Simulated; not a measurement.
# Hf, PBE: a self-consistent calculation at fixed positions

Program: an electronic-structure code (development build), plane waves with its own PAW datasets. The system is an isolated atom, molecule or cluster in a periodic box.

## Input

Lengths are in Å, energies in eV and positions fractional. Keys for the starting density, mixing and convergence are left out.

```yaml
crystal:
  lattice:
    - [7.909435, 0.0, 0.0]
    - [0.0, 7.417537, 0.0]
    - [0.0, 0.0, 7.783395]
  atoms:
    - { symbol: Hf, position: [0.5, 0.5, 0.5], spin: 2.0 }
kpoints:
  mp_grid: { grid: [1, 1, 1], shift: [0.0, 0.0, 0.0] }
magnetization:
  spin_polarized: true
scf:
  occupations: { method: fermi_dirac, width: 0.0757 }
hamiltonian:
  pseudopotentials: { kind: paw }
  xc: pbe
basis:
  ecutwfc: 420
```

## Result

- Free energy: -15715.1687 eV per cell, -15715.1687 eV per atom (its zero depends on the PAW datasets)
- Energy extrapolated to zero smearing: -15715.1561 eV per cell
- Valence electrons: 26
- k-points at the start of the run: 1
- Spin: collinear
- Total spin moment of the cell: about 2.0 μB

Electrons near each atom are the smooth valence density's integral over a sphere (radii in Å: Hf 1.40). The spheres may overlap, only waves up to 11 Å⁻¹ are summed, and the values aren't ionic charges. The spin moments are the program's own, from other spheres that don't overlap.

| Atom | Electrons | Spin moment, μB |
|---|---|---|
| Hf 1 | 23.66 | 1.98 |

Long-wave Fourier components of the smooth valence density, as its integral over the cell times exp(-iG·r), in electrons:

| h k l | d, Å | Re | Im |
|---|---|---|---|
| 1 0 0 | 7.909 | -24.1 | 0.00 |
| 0 0 1 | 7.783 | -24.0 | 0.00 |
| 0 1 0 | 7.418 | -23.8 | 0.00 |
| 1 0 1 | 5.548 | 22.4 | 0.00 |
| 1 0 -1 | 5.548 | 22.4 | 0.00 |
| 1 1 0 | 5.410 | 22.3 | 0.00 |
| 1 -1 0 | 5.410 | 22.3 | 0.00 |
| 0 1 1 | 5.370 | 22.3 | 0.00 |
| 0 1 -1 | 5.370 | 22.3 | 0.00 |
| 1 1 1 | 4.443 | -21.0 | 0.00 |
| 1 1 -1 | 4.443 | -21.0 | 0.00 |
| 1 -1 1 | 4.443 | -21.0 | 0.00 |
| 1 -1 -1 | 4.443 | -21.0 | 0.00 |
| 2 0 0 | 3.955 | 20.2 | 0.00 |

This state isn't known to be the ground state.
